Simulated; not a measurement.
# Ge2Li2Al2, PBE: a self-consistent calculation at fixed positions

Program: an electronic-structure code (development build), plane waves with its own PAW datasets. The cell is strained, with displaced atoms. It was generated, and needn't be a real material.

## Input

Lengths are in Å, energies in eV and positions fractional. Keys for the starting density, mixing and convergence are left out.

```yaml
crystal:
  lattice:
    - [-2.991443, 6.045166, 2.842639]
    - [2.945896, -0.092945, 2.982982]
    - [2.799827, 2.900213, 0.053124]
  atoms:
    - { symbol: Ge, position: [0.272146, 0.719523, 0.509875] }
    - { symbol: Ge, position: [0.751091, 0.287803, 0.506179] }
    - { symbol: Li, position: [0.387696, 0.096155, 0.742857] }
    - { symbol: Li, position: [0.876032, 0.668544, 0.706708] }
    - { symbol: Al, position: [0.132996, 0.365817, 0.223623] }
    - { symbol: Al, position: [0.631855, 0.887173, 0.241242] }
kpoints:
  mp_grid: { grid: [3, 5, 6], shift: [0.5, 0.0, 0.0] }
magnetization:
  spin_polarized: false
scf:
  occupations: { method: fermi_dirac }
  lower_state_search: "off"
hamiltonian:
  pseudopotentials: { kind: paw }
  xc: pbe
basis:
  ecutwfc: 420
```

## Result

- Free energy: -10075.5238 eV per cell, -1679.2540 eV per atom (its zero depends on the PAW datasets)
- Energy extrapolated to zero smearing: -10075.5181 eV per cell
- Valence electrons: 40
- k-points at the start of the run: 46
- Spin: not polarised

Electrons near each atom are the smooth valence density's integral over a sphere (radii in Å: Ge 1.40, Li 1.40, Al 1.40). The spheres may overlap, only waves up to 11 Å⁻¹ are summed, and the values aren't ionic charges.

| Atom | Electrons |
|---|---|
| Ge 1 | 13.30 |
| Ge 2 | 13.28 |
| Li 3 | 3.09 |
| Li 4 | 2.98 |
| Al 5 | 2.15 |
| Al 6 | 2.26 |

Long-wave Fourier components of the smooth valence density, as the integral over the cell of the density times exp(-iG·r), in electrons:

| h k l | d, Å | Re | Im |
|---|---|---|---|
| 1 0 0 | 6.779 | -1.85 | 0.24 |
| 0 1 0 | 3.588 | -3.78 | 0.64 |
| 1 0 1 | 3.510 | 1.33 | -0.74 |
| 1 -1 0 | 3.502 | -20.3 | -1.18 |
| 0 1 1 | 3.473 | 3.76 | -0.18 |
| 2 0 0 | 3.390 | -20.3 | 5.43 |
| 1 1 1 | 3.358 | -20.1 | 0.56 |
| 0 0 1 | 3.275 | -20.9 | 3.52 |
| 2 0 1 | 2.981 | 14.3 | -4.08 |
| 1 1 0 | 2.919 | 14.4 | -1.43 |
| 1 -1 -1 | 2.879 | 14.0 | 0.70 |
| 2 -1 0 | 2.785 | 7.11 | -0.11 |
| 2 1 1 | 2.692 | -1.40 | 0.22 |
| 1 0 -1 | 2.591 | 0.76 | -0.24 |

This state isn't known to be the ground state.
